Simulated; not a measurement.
# Ru4Tm2, PBE: a self-consistent calculation at fixed positions

Program: an electronic-structure code (development build), plane waves with its own PAW datasets. The cell is a known structure type with other elements put in, at an estimated volume. It was generated, and needn't be a real material.

## Input

Lengths are in Å, energies in eV and positions fractional. Keys for the starting density, mixing and convergence are left out.

```yaml
crystal:
  lattice:
    - [0.0, 3.691469, 3.691469]
    - [3.691469, 0.0, 3.691469]
    - [3.691469, 3.691469, 0.0]
  atoms:
    - { symbol: Ru, position: [0.625, 0.625, 0.625] }
    - { symbol: Ru, position: [0.125, 0.625, 0.625] }
    - { symbol: Ru, position: [0.625, 0.625, 0.125] }
    - { symbol: Ru, position: [0.625, 0.125, 0.625] }
    - { symbol: Tm, position: [0.0, 0.0, 0.0] }
    - { symbol: Tm, position: [0.25, 0.25, 0.25] }
kpoints:
  mp_grid: { grid: [4, 4, 4], shift: [0.0, 0.0, 0.0] }
magnetization:
  spin_polarized: false
scf:
  occupations: { method: fermi_dirac }
  lower_state_search: "off"
hamiltonian:
  pseudopotentials: { kind: paw }
  xc: pbe
basis:
  ecutwfc: 420
```

## Result

- Free energy: -49338.2775 eV per cell, -8223.0463 eV per atom (its zero depends on the PAW datasets)
- Energy extrapolated to zero smearing: -49337.8632 eV per cell
- Valence electrons: 110
- k-points at the start of the run: 8
- Spin: not polarised

Electrons near each atom are the smooth valence density's integral over a sphere (radii in Å: Ru 1.40, Tm 1.40). The spheres may overlap, only waves up to 11 Å⁻¹ are summed, and the values aren't ionic charges.

| Atom | Electrons |
|---|---|
| Ru 1 | 15.38 |
| Ru 2 | 15.38 |
| Ru 3 | 15.38 |
| Ru 4 | 15.38 |
| Tm 5 | 21.02 |
| Tm 6 | 21.02 |

Long-wave Fourier components of the smooth valence density, as the integral over the cell of the density times exp(-iG·r), in electrons:

| h k l | d, Å | Re | Im |
|---|---|---|---|
| 0 1 0 | 4.263 | 1.22 | -1.22 |
| 1 0 0 | 4.263 | 1.22 | -1.22 |
| 0 0 1 | 4.263 | 1.22 | -1.22 |
| 1 1 1 | 4.263 | 1.22 | 1.22 |
| 1 -1 0 | 2.610 | 28.7 | 0.00 |
| 0 1 -1 | 2.610 | 28.7 | 0.00 |
| 1 0 -1 | 2.610 | 28.7 | 0.00 |
| 1 2 1 | 2.610 | 28.7 | 0.00 |
| 2 1 1 | 2.610 | 28.7 | 0.00 |
| 1 1 2 | 2.610 | 28.7 | 0.00 |
| 1 2 0 | 2.226 | 22.4 | 22.4 |
| 1 -1 1 | 2.226 | 22.4 | -22.4 |
| 1 -1 -1 | 2.226 | 22.4 | 22.4 |
| 2 1 0 | 2.226 | 22.4 | 22.4 |

This state isn't known to be the ground state. Spin polarisation was switched off, and a magnetic state may lie much lower.
